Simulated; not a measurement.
# Sr2AlO2, PBE: a self-consistent calculation at fixed positions

Program: an electronic-structure code (development build), plane waves with its own PAW datasets. The cell is a known structure type with other elements put in, at an estimated volume. It was generated, and needn't be a real material.

## Input

Lengths are in Å, energies in eV and positions fractional. Keys for the starting density, mixing and convergence are left out.

```yaml
crystal:
  lattice:
    - [0.0, 3.915156, 0.0]
    - [3.915156, 0.0, 0.0]
    - [1.957578, 1.957578, -6.565358]
  atoms:
    - { symbol: Sr, position: [0.3409, 0.3409, 0.3182] }
    - { symbol: Sr, position: [0.6591, 0.6591, 0.6818] }
    - { symbol: Al, position: [0.0, 0.0, 0.0] }
    - { symbol: O, position: [0.1449, 0.1449, 0.7102] }
    - { symbol: O, position: [0.8551, 0.8551, 0.2898] }
kpoints:
  mp_grid: { grid: [5, 5, 3], shift: [0.0, 0.0, 0.5] }
magnetization:
  spin_polarized: false
scf:
  occupations: { method: fermi_dirac }
  lower_state_search: "off"
hamiltonian:
  pseudopotentials: { kind: paw }
  xc: pbe
basis:
  ecutwfc: 420
```

## Result

- Free energy: -8765.5379 eV per cell, -1753.1076 eV per atom (its zero depends on the PAW datasets)
- Energy extrapolated to zero smearing: -8765.5136 eV per cell
- Valence electrons: 35
- k-points at the start of the run: 24
- Spin: not polarised

Electrons near each atom are the smooth valence density's integral over a sphere (radii in Å: Sr 1.40, Al 1.40, O 0.95). The spheres may overlap, only waves up to 11 Å⁻¹ are summed, and the values aren't ionic charges.

| Atom | Electrons |
|---|---|
| Sr 1 | 8.06 |
| Sr 2 | 8.06 |
| Al 3 | 2.42 |
| O 4 | 5.63 |
| O 5 | 5.63 |

Long-wave Fourier components of the smooth valence density, as its integral over the cell times exp(-iG·r), in electrons:

| h k l | d, Å | Re | Im |
|---|---|---|---|
| 0 0 1 | 6.565 | -7.28 | 0.00 |
| 0 1 0 | 3.752 | 0.86 | 0.00 |
| 0 1 1 | 3.752 | 0.86 | 0.00 |
| 1 0 0 | 3.752 | 0.86 | 0.00 |
| 1 0 1 | 3.752 | 0.86 | 0.00 |
| 0 0 2 | 3.283 | -14.3 | 0.00 |
| 0 1 2 | 2.918 | 1.02 | 0.00 |
| 0 1 -1 | 2.918 | 1.02 | 0.00 |
| 1 0 2 | 2.918 | 1.02 | 0.00 |
| 1 0 -1 | 2.918 | 1.02 | 0.00 |
| 1 1 1 | 2.768 | 17.3 | 0.00 |
| 1 -1 0 | 2.768 | 17.3 | 0.00 |
| 1 1 0 | 2.551 | -5.15 | 0.00 |
| 1 1 2 | 2.551 | -5.15 | 0.00 |

This state isn't known to be the ground state.
